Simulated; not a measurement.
# VH2, a composed functional: a self-consistent calculation at fixed positions

Program: an electronic-structure code (development build), plane waves with its own PAW datasets. The cell is a known structure type with other elements put in, at an estimated volume. It was generated, and needn't be a real material.

## Input

Lengths are in Å, energies in eV and positions fractional. Keys for the starting density, mixing and convergence are left out.

```yaml
crystal:
  lattice:
    - [0.0, 2.216759, 2.216759]
    - [2.216759, 0.0, 2.216759]
    - [2.216759, 2.216759, 0.0]
  atoms:
    - { symbol: V, position: [0.0, 0.0, 0.0] }
    - { symbol: H, position: [0.25, 0.25, 0.25] }
    - { symbol: H, position: [0.75, 0.75, 0.75] }
kpoints:
  mp_grid: { grid: [4, 4, 4], shift: [0, 0, 0] }
magnetization:
  spin_polarized: false
scf:
  occupations: { method: fermi_dirac }
hamiltonian:
  pseudopotentials: { kind: paw }
  xc:
    exchange: pbe
    correlation: pbe
    exx: { coeff: 0.252, omega: 0.226 }
basis:
  ecutwfc: 420
```

## Result

The hybrid ran on the mesh above. Its free energy and density were then corrected to a 7×7×7 mesh, by adding the change that a PBE run showed between the two meshes.

- Free energy: -2943.0400 eV per cell, -981.0133 eV per atom (its zero depends on the PAW datasets)
- Valence electrons: 15
- k-points at the start of the run: 8
- Spin: not polarised

Electrons near each atom are the smooth valence density's integral over a sphere (radii in Å: V 1.40, H 0.66). The spheres may overlap, only waves up to 11 Å⁻¹ are summed, and the values aren't ionic charges.

| Atom | Electrons |
|---|---|
| V 1 | 12.18 |
| H 2 | 0.72 |
| H 3 | 0.72 |

Long-wave Fourier components of the smooth valence density, as its integral over the cell times exp(-iG·r), in electrons:

| h k l | d, Å | Re | Im |
|---|---|---|---|
| 0 0 1 | 2.560 | 7.22 | 0.00 |
| 0 1 0 | 2.560 | 7.22 | 0.00 |
| 1 0 0 | 2.560 | 7.22 | 0.00 |
| 1 1 1 | 2.560 | 7.22 | 0.00 |
| 0 1 1 | 2.217 | 5.36 | 0.00 |
| 1 0 1 | 2.217 | 5.36 | 0.00 |
| 1 1 0 | 2.217 | 5.36 | 0.00 |
| 1 2 1 | 1.567 | 4.61 | 0.00 |
| 2 1 1 | 1.567 | 4.61 | 0.00 |
| 0 1 -1 | 1.567 | 4.61 | 0.00 |
| 1 0 -1 | 1.567 | 4.61 | 0.00 |
| 1 1 2 | 1.567 | 4.61 | 0.00 |
| 1 -1 0 | 1.567 | 4.61 | 0.00 |
| 0 1 2 | 1.337 | 2.99 | 0.00 |

This state isn't known to be the ground state.
